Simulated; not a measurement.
# YOs2Si2, PBE: a self-consistent calculation at fixed positions

Program: an electronic-structure code (development build), plane waves with its own PAW datasets. The cell is strained, with displaced atoms. It was generated, and needn't be a real material.

## Input

Lengths are in Å, energies in eV and positions fractional. Keys for the starting density, mixing and convergence are left out.

```yaml
crystal:
  lattice:
    - [0.018738, 4.21594, 0.03834]
    - [4.075666, 0.018738, 0.058534]
    - [1.978618, 2.072417, -4.860664]
  atoms:
    - { symbol: "Y", position: [0.974693, 0.95285, 0.020672] }
    - { symbol: Os, position: [0.759036, 0.266939, 0.496876] }
    - { symbol: Os, position: [0.233338, 0.757162, 0.491401] }
    - { symbol: Si, position: [0.364708, 0.415877, 0.245375] }
    - { symbol: Si, position: [0.565078, 0.613411, 0.777402] }
kpoints:
  mp_grid: { grid: [5, 5, 4], shift: [0.5, 0.5, 0.0] }
magnetization:
  spin_polarized: false
scf:
  occupations: { method: fermi_dirac }
  lower_state_search: "off"
hamiltonian:
  pseudopotentials: { kind: paw }
  xc: pbe
basis:
  ecutwfc: 420
```

## Result

- Free energy: -27892.1557 eV per cell, -5578.4311 eV per atom (its zero depends on the PAW datasets)
- Energy extrapolated to zero smearing: -27892.1102 eV per cell
- Valence electrons: 51
- k-points at the start of the run: 51
- Spin: not polarised

Electrons near each atom are the smooth valence density's integral over a sphere (radii in Å: Y 1.40, Os 1.40, Si 1.40). The spheres may overlap, only waves up to 11 Å⁻¹ are summed, and the values aren't ionic charges.

| Atom | Electrons |
|---|---|
| Y 1 | 8.91 |
| Os 2 | 15.03 |
| Os 3 | 15.09 |
| Si 4 | 4.28 |
| Si 5 | 3.92 |

Long-wave Fourier components of the smooth valence density, as its integral over the cell times exp(-iG·r), in electrons:

| h k l | d, Å | Re | Im |
|---|---|---|---|
| 0 0 1 | 4.907 | -17.2 | -2.05 |
| 1 0 0 | 3.899 | 5.52 | 0.43 |
| 1 0 1 | 3.848 | 2.06 | -0.30 |
| 0 1 0 | 3.801 | 2.69 | 2.30 |
| 0 1 1 | 3.726 | 5.24 | 1.45 |
| 1 1 1 | 2.942 | -10.8 | 2.04 |
| 1 -1 0 | 2.917 | -10.7 | -1.79 |
| 1 0 -1 | 2.607 | 3.88 | 1.47 |
| 0 1 -1 | 2.587 | 4.78 | 1.73 |
| 1 0 2 | 2.562 | 6.83 | -0.18 |
| 1 1 0 | 2.561 | 19.2 | 1.14 |
| 0 1 2 | 2.516 | 3.92 | -0.04 |
| 1 -1 1 | 2.516 | 18.7 | 0.92 |
| 1 -1 -1 | 2.499 | 18.7 | 0.88 |

This state isn't known to be the ground state.
